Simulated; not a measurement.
# VH2, r2SCAN: a self-consistent calculation at fixed positions

Program: an electronic-structure code (development build), plane waves with its own PAW datasets. The cell is strained, with displaced atoms. It was generated, and needn't be a real material.

## Input

Lengths are in Å, energies in eV and positions fractional. Keys for the starting density, mixing and convergence are left out.

```yaml
crystal:
  lattice:
    - [0.050442, 1.992384, 2.005752]
    - [2.199071, -0.068152, 2.124346]
    - [2.152465, 2.064372, -0.021546]
  atoms:
    - { symbol: V, position: [0.964634, 0.003633, 0.015064] }
    - { symbol: H, position: [0.227643, 0.23503, 0.253491] }
    - { symbol: H, position: [0.786704, 0.779923, 0.688169] }
kpoints:
  mp_grid: { grid: [8, 7, 7], shift: [0.5, 0.5, 0.0] }
magnetization:
  spin_polarized: false
scf:
  occupations: { method: fermi_dirac }
  lower_state_search: "off"
hamiltonian:
  pseudopotentials: { kind: paw }
  xc: r2scan
basis:
  ecutwfc: 500
```

## Result

- Free energy: -2949.4599 eV per cell, -983.1533 eV per atom (its zero depends on the PAW datasets)
- Energy extrapolated to zero smearing: -2949.4346 eV per cell
- Valence electrons: 15
- k-points at the start of the run: 196
- Spin: not polarised

Electrons near each atom are the smooth valence density's integral over a sphere (radii in Å: V 1.40, H 0.66). The spheres may overlap, only waves up to 11 Å⁻¹ are summed, and the values aren't ionic charges.

| Atom | Electrons |
|---|---|
| V 1 | 12.72 |
| H 2 | 0.79 |
| H 3 | 0.80 |

Long-wave Fourier components of the smooth valence density, as its integral over the cell times exp(-iG·r), in electrons:

| h k l | d, Å | Re | Im |
|---|---|---|---|
| 0 1 0 | 2.510 | 7.40 | -0.17 |
| 0 0 1 | 2.438 | 6.72 | -0.72 |
| 1 1 1 | 2.399 | 6.70 | 0.70 |
| 1 0 0 | 2.325 | 6.69 | 1.47 |
| 0 1 1 | 2.149 | 5.14 | -0.88 |
| 1 1 0 | 2.071 | 4.89 | 1.27 |
| 1 0 1 | 2.059 | 4.88 | 0.61 |
| 1 2 1 | 1.527 | 4.44 | 0.34 |
| 0 1 -1 | 1.512 | 4.34 | 0.13 |
| 1 1 2 | 1.490 | 4.22 | 0.20 |
| 1 -1 0 | 1.484 | 4.13 | 0.88 |
| 1 0 -1 | 1.458 | 3.85 | 0.97 |
| 2 1 1 | 1.413 | 3.65 | 1.09 |
| 0 2 1 | 1.310 | 2.78 | -0.41 |

This state isn't known to be the ground state.
